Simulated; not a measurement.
# H4S2Ho2C4, a composed functional: a self-consistent calculation at fixed positions

Program: an electronic-structure code (development build), plane waves with its own PAW datasets. The cell is a stack of two films. It was generated, and needn't be a real material.

## Input

Lengths are in Å, energies in eV and positions fractional. Keys for the starting density, mixing and convergence are left out.

```yaml
crystal:
  lattice:
    - [4.302023, -0.011498, -0.076598]
    - [1.955396, 3.306523, -0.018699]
    - [-0.251465, 0.063813, 13.856176]
  atoms:
    - { symbol: H, position: [0.828027, 0.875368, 0.192087] }
    - { symbol: H, position: [0.147189, 0.263399, 0.464146] }
    - { symbol: H, position: [0.215282, 0.241612, 0.064883] }
    - { symbol: H, position: [0.478416, 0.583941, 0.336632] }
    - { symbol: S, position: [0.476795, 0.606608, 0.131032] }
    - { symbol: S, position: [0.851063, 0.87073, 0.416433] }
    - { symbol: Ho, position: [0.451219, 0.188492, 0.592412] }
    - { symbol: Ho, position: [0.958475, 0.915551, 0.80969] }
    - { symbol: C, position: [0.821266, 0.537936, 0.695362] }
    - { symbol: C, position: [0.336607, 0.312734, 0.898746] }
    - { symbol: C, position: [0.505213, 0.661454, 0.71847] }
    - { symbol: C, position: [0.064595, 0.390793, 0.944477] }
kpoints:
  mp_grid: { grid: [5, 5, 2], shift: [0.0, 0.0, 0.5] }
magnetization:
  spin_polarized: false
scf:
  occupations: { method: fermi_dirac }
  lower_state_search: "off"
hamiltonian:
  pseudopotentials: { kind: paw }
  xc: { exchange: { b88: 0.42, rpbe: 0.58 }, correlation: pbe }
basis:
  ecutwfc: 420
```

## Result

- Free energy: -25547.0838 eV per cell, -2128.9237 eV per atom (its zero depends on the PAW datasets)
- Energy extrapolated to zero smearing: -25546.3756 eV per cell
- Valence electrons: 74
- k-points at the start of the run: 25
- Spin: not polarised

Electrons near each atom are the smooth valence density's integral over a sphere (radii in Å: H 0.66, S 1.32, Ho 1.40, C 1.06). The spheres may overlap, only waves up to 11 Å⁻¹ are summed, and the values aren't ionic charges.

| Atom | Electrons |
|---|---|
| H 1 | 0.39 |
| H 2 | 0.54 |
| H 3 | 0.41 |
| H 4 | 0.40 |
| S 5 | 4.80 |
| S 6 | 4.92 |
| Ho 7 | 18.92 |
| Ho 8 | 18.97 |
| C 9 | 4.35 |
| C 10 | 4.24 |
| C 11 | 4.34 |
| C 12 | 4.16 |

Long-wave Fourier components of the smooth valence density, as its integral over the cell times exp(-iG·r), in electrons:

| h k l | d, Å | Re | Im |
|---|---|---|---|
| 0 0 1 | 13.849 | -6.09 | 31.8 |
| 0 0 2 | 6.925 | -6.14 | -2.97 |
| 0 0 3 | 4.616 | -10.8 | 2.99 |
| 1 0 0 | 3.707 | -1.35 | -0.08 |
| 1 0 -1 | 3.613 | 15.6 | -6.53 |
| 1 0 1 | 3.549 | 14.2 | 4.72 |
| 1 1 0 | 3.505 | -2.34 | 20.4 |
| 0 0 4 | 3.462 | -12.8 | -13.4 |
| 1 1 -1 | 3.417 | 22.6 | -7.36 |
| 1 1 1 | 3.379 | -1.87 | -5.89 |
| 1 0 -2 | 3.318 | -6.64 | -34.0 |
| 0 1 0 | 3.312 | 10.6 | -3.85 |
| 0 1 1 | 3.228 | -1.91 | 19.3 |
| 1 0 2 | 3.221 | -15.3 | 18.4 |

This state isn't known to be the ground state.
